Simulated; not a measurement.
# HPO, a composed functional: a self-consistent calculation at fixed positions

Program: an electronic-structure code (development build), plane waves with its own PAW datasets. The system is an isolated atom, molecule or cluster in a periodic box.

## Input

Lengths are in Å, energies in eV and positions fractional. Keys for the starting density, mixing and convergence are left out.

```yaml
crystal:
  lattice:
    - [11.230693, 0.0, 0.0]
    - [0.0, 11.723597, 0.0]
    - [0.0, 0.0, 11.737052]
  atoms:
    - { symbol: H, position: [0.482183405, 0.565615506, 0.433886546] }
    - { symbol: P, position: [0.546550794, 0.500190127, 0.483484003] }
    - { symbol: O, position: [0.453449206, 0.434384494, 0.566113454] }
kpoints:
  mp_grid: { grid: [1, 1, 1], shift: [0.0, 0.0, 0.0] }
magnetization:
  spin_polarized: false
scf:
  occupations: { method: methfessel_paxton, width: 0.017 }
  lower_state_search: "off"
hamiltonian:
  pseudopotentials: { kind: paw }
  xc: { exchange: rpbe, correlation: vwn5 }
basis:
  ecutwfc: 420
```

## Result

- Free energy: -1366.4655 eV per cell, -455.4885 eV per atom (its zero depends on the PAW datasets)
- Energy extrapolated to zero smearing: -1366.4655 eV per cell
- Valence electrons: 12
- k-points at the start of the run: 1
- Spin: not polarised

Electrons near each atom are the smooth valence density's integral over a sphere (radii in Å: H 0.66, P 1.39, O 0.95). The spheres may overlap, only waves up to 11 Å⁻¹ are summed, and the values aren't ionic charges.

| Atom | Electrons |
|---|---|
| H 1 | 0.98 |
| P 2 | 5.43 |
| O 3 | 5.60 |

Long-wave Fourier components of the smooth valence density, as its integral over the cell times exp(-iG·r), in electrons:

| h k l | d, Å | Re | Im |
|---|---|---|---|
| 0 0 1 | 11.737 | -10.9 | 1.68 |
| 0 1 0 | 11.724 | -10.9 | -2.13 |
| 1 0 0 | 11.231 | -10.9 | -0.59 |
| 0 1 1 | 8.295 | 11.1 | 0.42 |
| 0 1 -1 | 8.295 | 8.76 | 3.37 |
| 1 0 1 | 8.114 | 10.7 | -1.10 |
| 1 0 -1 | 8.114 | 9.13 | 2.05 |
| 1 1 0 | 8.110 | 9.32 | 2.43 |
| 1 -1 0 | 8.110 | 10.6 | -1.49 |
| 1 1 1 | 6.672 | -10.3 | -1.02 |
| 1 1 -1 | 6.672 | -6.66 | -3.21 |
| 1 -1 1 | 6.672 | -9.24 | 3.06 |
| 1 -1 -1 | 6.672 | -9.97 | -0.30 |
| 0 0 2 | 5.869 | 7.99 | -2.85 |

This state isn't known to be the ground state.
